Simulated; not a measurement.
# Te4V2Li2, r2SCAN: a self-consistent calculation at fixed positions

Program: an electronic-structure code (development build), plane waves with its own PAW datasets. The cell is a known structure type with other elements put in, then strained and with its atoms displaced. It was generated, and needn't be a real material.

## Input

Lengths are in Å, energies in eV and positions fractional. Keys for the starting density, mixing and convergence are left out.

```yaml
crystal:
  lattice:
    - [0.016406, 6.518518, 0.011557]
    - [6.503627, 0.016406, 0.005591]
    - [3.254871, 3.256826, -5.990266]
  atoms:
    - { symbol: Te, position: [0.407055, 0.36522, 0.713245] }
    - { symbol: Te, position: [0.642799, 0.119514, 0.230311] }
    - { symbol: Te, position: [0.892696, 0.91861, 0.708635] }
    - { symbol: Te, position: [0.103484, 0.588233, 0.264551] }
    - { symbol: V, position: [0.999792, 0.037695, 1.4e-05] }
    - { symbol: V, position: [0.748009, 0.251301, 0.49287] }
    - { symbol: Li, position: [0.489461, 0.495258, 0.034814] }
    - { symbol: Li, position: [0.284969, 0.697058, 0.522899] }
kpoints:
  mp_grid: { grid: [3, 3, 3], shift: [0.5, 0.5, 0.0] }
magnetization:
  spin_polarized: false
scf:
  occupations: { method: fermi_dirac }
  lower_state_search: "off"
hamiltonian:
  pseudopotentials: { kind: paw }
  xc: r2scan
basis:
  ecutwfc: 500
```

## Result

- Free energy: -34225.2744 eV per cell, -4278.1593 eV per atom (its zero depends on the PAW datasets)
- Energy extrapolated to zero smearing: -34225.0618 eV per cell
- Valence electrons: 96
- k-points at the start of the run: 14
- Spin: not polarised

Electrons near each atom are the smooth valence density's integral over a sphere (radii in Å: Te 1.40, V 1.40, Li 1.40). The spheres may overlap, only waves up to 11 Å⁻¹ are summed, and the values aren't ionic charges.

| Atom | Electrons |
|---|---|
| Te 1 | 14.30 |
| Te 2 | 14.27 |
| Te 3 | 14.16 |
| Te 4 | 14.19 |
| V 5 | 11.82 |
| V 6 | 12.09 |
| Li 7 | 2.56 |
| Li 8 | 2.70 |

Long-wave Fourier components of the smooth valence density, as its integral over the cell times exp(-iG·r), in electrons:

| h k l | d, Å | Re | Im |
|---|---|---|---|
| 0 0 1 | 5.999 | -6.31 | -1.35 |
| 1 0 0 | 5.736 | 9.73 | 12.1 |
| 0 1 0 | 5.722 | 8.77 | -17.2 |
| 1 0 1 | 5.719 | 9.51 | -10.1 |
| 0 1 1 | 5.713 | 11.2 | 9.81 |
| 1 1 1 | 4.616 | -0.64 | 1.30 |
| 1 -1 0 | 4.592 | -0.40 | 5.32 |
| 1 1 0 | 3.665 | 24.9 | 40.6 |
| 1 1 2 | 3.651 | 31.0 | -45.2 |
| 1 -1 -1 | 3.649 | 12.8 | -40.4 |
| 1 -1 1 | 3.644 | 19.9 | 43.8 |
| 1 0 -1 | 3.414 | 4.21 | -3.88 |
| 0 1 -1 | 3.409 | 8.15 | 0.45 |
| 0 1 2 | 3.404 | 3.44 | -9.14 |

This state isn't known to be the ground state.
